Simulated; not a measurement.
# BaN2Ge2, a composed functional: a self-consistent calculation at fixed positions

Program: an electronic-structure code (development build), plane waves with its own PAW datasets. The cell is a known structure type with other elements put in, at an estimated volume. It was generated, and needn't be a real material.

## Input

Lengths are in Å, energies in eV and positions fractional. Keys for the starting density, mixing and convergence are left out.

```yaml
crystal:
  lattice:
    - [4.072544, 0.0, 0.0]
    - [-2.036272, 3.526931, 0.0]
    - [0.0, 0.0, 6.999072]
  atoms:
    - { symbol: Ba, position: [0.0, 0.0, 0.0] }
    - { symbol: "N", position: [0.3333, 0.6667, 0.6293] }
    - { symbol: "N", position: [0.6667, 0.3333, 0.3707] }
    - { symbol: Ge, position: [0.3333, 0.6667, 0.26217] }
    - { symbol: Ge, position: [0.6667, 0.3333, 0.73783] }
kpoints:
  mp_grid: { grid: [3, 3, 2], shift: [0, 0, 0] }
magnetization:
  spin_polarized: false
scf:
  occupations: { method: fermi_dirac }
hamiltonian:
  pseudopotentials: { kind: paw }
  xc:
    exchange: pbe
    correlation: pbe
    exx: [{ coeff: 0.316, omega: 1.126 }, { coeff: 0.048 }]
basis:
  ecutwfc: 420
```

## Result

The hybrid ran on the mesh above. Its free energy and density were then corrected to a 5×5×3 mesh, by adding the change that a PBE run showed between the two meshes.

- Free energy: -15307.3922 eV per cell, -3061.4784 eV per atom (its zero depends on the PAW datasets)
- Valence electrons: 48
- k-points at the start of the run: 8
- Spin: not polarised

Electrons near each atom are the smooth valence density's integral over a sphere (radii in Å: Ba 1.40, N 1.02, Ge 1.40). The spheres may overlap, only waves up to 11 Å⁻¹ are summed, and the values aren't ionic charges.

| Atom | Electrons |
|---|---|
| Ba 1 | 7.50 |
| N 2 | 4.35 |
| N 3 | 4.35 |
| Ge 4 | 12.61 |
| Ge 5 | 12.61 |

Long-wave Fourier components of the smooth valence density, as its integral over the cell times exp(-iG·r), in electrons:

| h k l | d, Å | Re | Im |
|---|---|---|---|
| 0 0 1 | 6.999 | -0.54 | 0.00 |
| 1 0 0 | 3.527 | -9.81 | 0.00 |
| 0 1 0 | 3.527 | -9.81 | 0.00 |
| 1 -1 0 | 3.527 | -9.83 | 0.00 |
| 0 0 2 | 3.499 | -16.5 | 0.00 |
| 1 0 1 | 3.150 | -5.88 | 0.00 |
| 1 0 -1 | 3.150 | 19.3 | 0.00 |
| 0 1 1 | 3.150 | 19.3 | 0.00 |
| 0 1 -1 | 3.150 | -5.88 | 0.00 |
| 1 -1 1 | 3.150 | 19.4 | 0.00 |
| 1 -1 -1 | 3.150 | -5.87 | 0.00 |
| 0 1 2 | 2.484 | 13.6 | 0.00 |
| 0 1 -2 | 2.484 | 8.18 | 0.00 |
| 1 0 2 | 2.484 | 8.18 | 0.00 |

This state isn't known to be the ground state.
